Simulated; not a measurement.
# Ru3Sb8, PBE: a self-consistent calculation at fixed positions

Program: an electronic-structure code (development build), plane waves with its own PAW datasets. The cell is a crystal's, with a point defect. It was generated, and needn't be a real material.

## Input

Lengths are in Å, energies in eV and positions fractional. Keys for the starting density, mixing and convergence are left out.

```yaml
crystal:
  lattice:
    - [6.073416, 0.023119, 0.040577]
    - [0.025928, 6.778394, 0.001691]
    - [0.043349, 0.001611, 6.471704]
  atoms:
    - { symbol: Ru, position: [0.007695, 0.000553, 0.988545] }
    - { symbol: Ru, position: [0.481308, 0.519123, 0.238985] }
    - { symbol: Ru, position: [0.513028, 0.506457, 0.774235] }
    - { symbol: Sb, position: [0.156583, 0.375993, 0.985768] }
    - { symbol: Sb, position: [0.18557, 0.301857, 0.506141] }
    - { symbol: Sb, position: [0.810132, 0.61203, 0.022446] }
    - { symbol: Sb, position: [0.816589, 0.649489, 0.514569] }
    - { symbol: Sb, position: [0.686446, 0.151403, 0.261223] }
    - { symbol: Sb, position: [0.683558, 0.191694, 0.744864] }
    - { symbol: Sb, position: [0.304995, 0.890574, 0.281666] }
    - { symbol: Sb, position: [0.28314, 0.8257, 0.785323] }
kpoints:
  mp_grid: { grid: [3, 3, 3], shift: [0.0, 0.0, 0.5] }
magnetization:
  spin_polarized: false
scf:
  occupations: { method: fermi_dirac, width: 0.1278 }
  lower_state_search: "off"
hamiltonian:
  pseudopotentials: { kind: paw }
  xc: pbe
basis:
  ecutwfc: 420
```

## Result

- Free energy: -69510.5568 eV per cell, -6319.1415 eV per atom (its zero depends on the PAW datasets)
- Energy extrapolated to zero smearing: -69510.3716 eV per cell
- Valence electrons: 168
- k-points at the start of the run: 14
- Spin: not polarised

Electrons near each atom are the smooth valence density's integral over a sphere (radii in Å: Ru 1.40, Sb 1.40). The spheres may overlap, only waves up to 11 Å⁻¹ are summed, and the values aren't ionic charges.

| Atom | Electrons |
|---|---|
| Ru 1 | 15.19 |
| Ru 2 | 15.13 |
| Ru 3 | 15.47 |
| Sb 4 | 13.23 |
| Sb 5 | 12.95 |
| Sb 6 | 13.33 |
| Sb 7 | 13.01 |
| Sb 8 | 13.04 |
| Sb 9 | 13.16 |
| Sb 10 | 13.06 |
| Sb 11 | 13.18 |

Long-wave Fourier components of the smooth valence density, as its integral over the cell times exp(-iG·r), in electrons:

| h k l | d, Å | Re | Im |
|---|---|---|---|
| 0 1 0 | 6.778 | -17.1 | -3.27 |
| 0 0 1 | 6.471 | 16.2 | 1.85 |
| 1 0 0 | 6.073 | -8.98 | -1.06 |
| 0 1 1 | 4.682 | 3.24 | -2.56 |
| 0 1 -1 | 4.680 | 1.35 | 8.47 |
| 1 1 0 | 4.540 | 20.9 | -8.85 |
| 1 -1 0 | 4.506 | 14.3 | -7.05 |
| 1 0 1 | 4.458 | 11.6 | 2.00 |
| 1 0 -1 | 4.399 | 12.1 | -3.68 |
| 1 1 1 | 3.735 | 14.7 | 5.11 |
| 1 -1 1 | 3.715 | 8.74 | 2.60 |
| 1 1 -1 | 3.699 | 16.4 | -6.94 |
| 1 -1 -1 | 3.681 | 5.28 | 1.99 |
| 0 2 0 | 3.389 | 8.77 | -4.98 |

This state isn't known to be the ground state.
